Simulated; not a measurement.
# Ga4, PBE: a self-consistent calculation at fixed positions

Program: an electronic-structure code (development build), plane waves with its own PAW datasets. The cell is a known structure type with other elements put in, then strained and with its atoms displaced. It was generated, and needn't be a real material.

## Input

Lengths are in Å, energies in eV and positions fractional. Keys for the starting density, mixing and convergence are left out.

```yaml
crystal:
  lattice:
    - [3.981179, -0.023379, 0.049316]
    - [-0.023379, 3.961057, -0.049133]
    - [0.049316, -0.049133, 3.959866]
  atoms:
    - { symbol: Ga, position: [0.036783, 0.446417, 0.540054] }
    - { symbol: Ga, position: [0.524283, 0.956422, 0.519636] }
    - { symbol: Ga, position: [0.490146, 0.51492, 0.052888] }
    - { symbol: Ga, position: [0.074553, 0.01667, 0.010811] }
kpoints:
  mp_grid: { grid: [5, 5, 5], shift: [0.0, 0.0, 0.5] }
magnetization:
  spin_polarized: false
scf:
  occupations: { method: fermi_dirac }
  lower_state_search: "off"
hamiltonian:
  pseudopotentials: { kind: paw }
  xc: pbe
basis:
  ecutwfc: 420
```

## Result

- Free energy: -15131.1439 eV per cell, -3782.7860 eV per atom (its zero depends on the PAW datasets)
- Energy extrapolated to zero smearing: -15131.1146 eV per cell
- Valence electrons: 52
- k-points at the start of the run: 63
- Spin: not polarised

Electrons near each atom are the smooth valence density's integral over a sphere (radii in Å: Ga 1.40). The spheres may overlap, only waves up to 11 Å⁻¹ are summed, and the values aren't ionic charges.

| Atom | Electrons |
|---|---|
| Ga 1 | 12.11 |
| Ga 2 | 12.11 |
| Ga 3 | 12.18 |
| Ga 4 | 12.19 |

Long-wave Fourier components of the smooth valence density, as its integral over the cell times exp(-iG·r), in electrons:

| h k l | d, Å | Re | Im |
|---|---|---|---|
| 1 0 0 | 3.980 | -1.25 | -6.11 |
| 0 1 0 | 3.960 | 0.18 | -0.73 |
| 0 0 1 | 3.958 | -0.18 | -0.23 |
| 1 0 1 | 2.842 | -0.24 | -0.46 |
| 0 1 -1 | 2.834 | -0.56 | -0.93 |
| 1 -1 0 | 2.823 | 1.48 | 6.59 |
| 1 1 0 | 2.791 | -1.29 | -6.98 |
| 1 0 -1 | 2.773 | -0.02 | -7.16 |
| 0 1 1 | 2.766 | 0.73 | 1.53 |
| 1 -1 1 | 2.337 | 26.6 | -14.3 |
| 1 1 -1 | 2.281 | 28.5 | 3.08 |
| 1 1 1 | 2.281 | 28.4 | -8.40 |
| 1 -1 -1 | 2.261 | 28.4 | -3.27 |
| 2 0 0 | 1.990 | 23.6 | -9.82 |

This state isn't known to be the ground state.
